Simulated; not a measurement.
# Rh2YbGe2, HSE06: a self-consistent calculation at fixed positions

Program: an electronic-structure code (development build), plane waves with its own PAW datasets. The cell is a known structure type with other elements put in, at an estimated volume. It was generated, and needn't be a real material.

## Input

Lengths are in Å, energies in eV and positions fractional. Keys for the starting density, mixing and convergence are left out.

```yaml
crystal:
  lattice:
    - [0.0, 4.07730244, 0.0]
    - [4.07730244, 0.0, 0.0]
    - [2.03865072, 2.03865072, -5.10406134]
  atoms:
    - { symbol: Rh, position: [0.75, 0.25, 0.5], spin: 1.0 }
    - { symbol: Rh, position: [0.25, 0.75, 0.5], spin: 1.0 }
    - { symbol: Yb, position: [0.0, 0.0, 0.0], spin: 1.0 }
    - { symbol: Ge, position: [0.38, 0.38, 0.24] }
    - { symbol: Ge, position: [0.62, 0.62, 0.76] }
kpoints:
  mp_grid: { grid: [3, 3, 2], shift: [0, 0, 0] }
magnetization:
  spin_polarized: true
scf:
  occupations: { method: cold, width: 0.202 }
hamiltonian:
  pseudopotentials: { kind: paw }
  xc: hse06
basis:
  ecutwfc: 420
```

## Result

The hybrid ran on the mesh above. Its free energy and density were then corrected to a 5×5×4 mesh, by adding the change that a PBE run showed between the two meshes.

- Free energy: -35199.6577 eV per cell, -7039.9315 eV per atom (its zero depends on the PAW datasets)
- Valence electrons: 86
- k-points at the start of the run: 8
- Spin: collinear, with every site's spin moment under 0.01 μB

Electrons near each atom are the smooth valence density's integral over a sphere (radii in Å: Rh 1.40, Yb 1.40, Ge 1.40). The spheres may overlap, only waves up to 11 Å⁻¹ are summed, and the values aren't ionic charges.

| Atom | Electrons |
|---|---|
| Rh 1 | 16.54 |
| Rh 2 | 16.54 |
| Yb 3 | 22.19 |
| Ge 4 | 13.46 |
| Ge 5 | 13.46 |

Long-wave Fourier components of the smooth valence density, as its integral over the cell times exp(-iG·r), in electrons:

| h k l | d, Å | Re | Im |
|---|---|---|---|
| 0 0 1 | 5.104 | -6.70 | 0.00 |
| 0 1 1 | 3.786 | 2.76 | 0.00 |
| 1 0 1 | 3.786 | 2.76 | 0.00 |
| 0 1 0 | 3.786 | 2.76 | 0.00 |
| 1 0 0 | 3.786 | 2.76 | 0.00 |
| 1 -1 0 | 2.883 | 14.3 | 0.00 |
| 1 1 1 | 2.883 | 14.3 | 0.00 |
| 0 1 2 | 2.612 | 26.4 | 0.00 |
| 0 1 -1 | 2.612 | 26.4 | 0.00 |
| 1 0 2 | 2.612 | 26.4 | 0.00 |
| 1 0 -1 | 2.612 | 26.4 | 0.00 |
| 0 0 2 | 2.552 | 15.7 | 0.00 |
| 1 1 0 | 2.510 | 33.8 | 0.00 |
| 1 1 2 | 2.510 | 33.8 | 0.00 |

This state isn't known to be the ground state.
